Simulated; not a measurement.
# Fe2O4Ag2Mn4Se4, r2SCAN: a self-consistent calculation at fixed positions

Program: an electronic-structure code (development build), plane waves with its own PAW datasets. The cell is a stack of two films. It was generated, and needn't be a real material.

## Input

Lengths are in Å, energies in eV and positions fractional. Keys for the starting density, mixing and convergence are left out.

```yaml
crystal:
  lattice:
    - [11.302701, -0.00671, 0.000747]
    - [0.002166, -3.646284, 0.001499]
    - [0.000561, -0.00349, 8.492376]
  atoms:
    - { symbol: Fe, position: [0.290046, 0.443838, 0.246492] }
    - { symbol: Fe, position: [0.781002, 0.455757, 0.245934] }
    - { symbol: O, position: [0.372528, 0.423604, 0.044179] }
    - { symbol: O, position: [0.876903, 0.913103, 0.157944] }
    - { symbol: O, position: [0.691349, 0.451796, 0.055924] }
    - { symbol: O, position: [0.207973, 0.896263, 0.14428] }
    - { symbol: Ag, position: [0.542123, 0.446121, 0.046815] }
    - { symbol: Ag, position: [0.031597, 0.934702, 0.155738] }
    - { symbol: Mn, position: [0.366706, 0.452731, 0.488724] }
    - { symbol: Mn, position: [0.103056, 0.97573, 0.788713] }
    - { symbol: Mn, position: [0.785421, 0.446924, 0.608694] }
    - { symbol: Mn, position: [0.51339, 0.946329, 0.907095] }
    - { symbol: Se, position: [0.814414, 0.968231, 0.416124] }
    - { symbol: Se, position: [0.560248, 0.466858, 0.72814] }
    - { symbol: Se, position: [0.229033, 0.987955, 0.531843] }
    - { symbol: Se, position: [0.966682, 0.469085, 0.82488] }
kpoints:
  mp_grid: { grid: [2, 5, 2], shift: [0.0, 0.5, 0.5] }
magnetization:
  spin_polarized: false
scf:
  occupations: { method: fermi_dirac }
  lower_state_search: "off"
hamiltonian:
  pseudopotentials: { kind: paw }
  xc: r2scan
basis:
  ecutwfc: 500
```

## Result

- Free energy: -63956.1825 eV per cell, -3997.2614 eV per atom (its zero depends on the PAW datasets)
- Energy extrapolated to zero smearing: -63955.7537 eV per cell
- Valence electrons: 218
- k-points at the start of the run: 10
- Spin: not polarised

Electrons near each atom are the smooth valence density's integral over a sphere (radii in Å: Fe 1.40, O 0.95, Ag 1.40, Mn 1.40, Se 1.40). The spheres may overlap, only waves up to 11 Å⁻¹ are summed, and the values aren't ionic charges.

| Atom | Electrons |
|---|---|
| Fe 1 | 15.45 |
| Fe 2 | 15.69 |
| O 3 | 5.58 |
| O 4 | 5.69 |
| O 5 | 5.80 |
| O 6 | 5.52 |
| Ag 7 | 19.44 |
| Ag 8 | 18.64 |
| Mn 9 | 14.36 |
| Mn 10 | 14.10 |
| Mn 11 | 14.07 |
| Mn 12 | 14.77 |
| Se 13 | 15.23 |
| Se 14 | 15.08 |
| Se 15 | 15.05 |
| Se 16 | 15.00 |

Long-wave Fourier components of the smooth valence density, as its integral over the cell times exp(-iG·r), in electrons:

| h k l | d, Å | Re | Im |
|---|---|---|---|
| 1 0 0 | 11.303 | -1.52 | 4.73 |
| 0 0 1 | 8.492 | 12.8 | -10.1 |
| 1 0 1 | 6.790 | -11.5 | -4.45 |
| 1 0 -1 | 6.789 | -7.68 | 13.2 |
| 2 0 0 | 5.651 | -1.93 | 8.60 |
| 2 0 1 | 4.705 | 87.4 | 9.21 |
| 2 0 -1 | 4.705 | 32.9 | -69.6 |
| 0 0 2 | 4.246 | -7.39 | -19.9 |
| 1 0 2 | 3.975 | -36.7 | -7.53 |
| 1 0 -2 | 3.975 | -33.4 | -6.58 |
| 3 0 0 | 3.768 | -19.6 | 3.95 |
| 0 1 0 | 3.646 | -24.4 | -8.05 |
| 1 1 0 | 3.471 | 47.0 | -9.21 |
| 1 -1 0 | 3.469 | 38.4 | -39.0 |

This state isn't known to be the ground state.
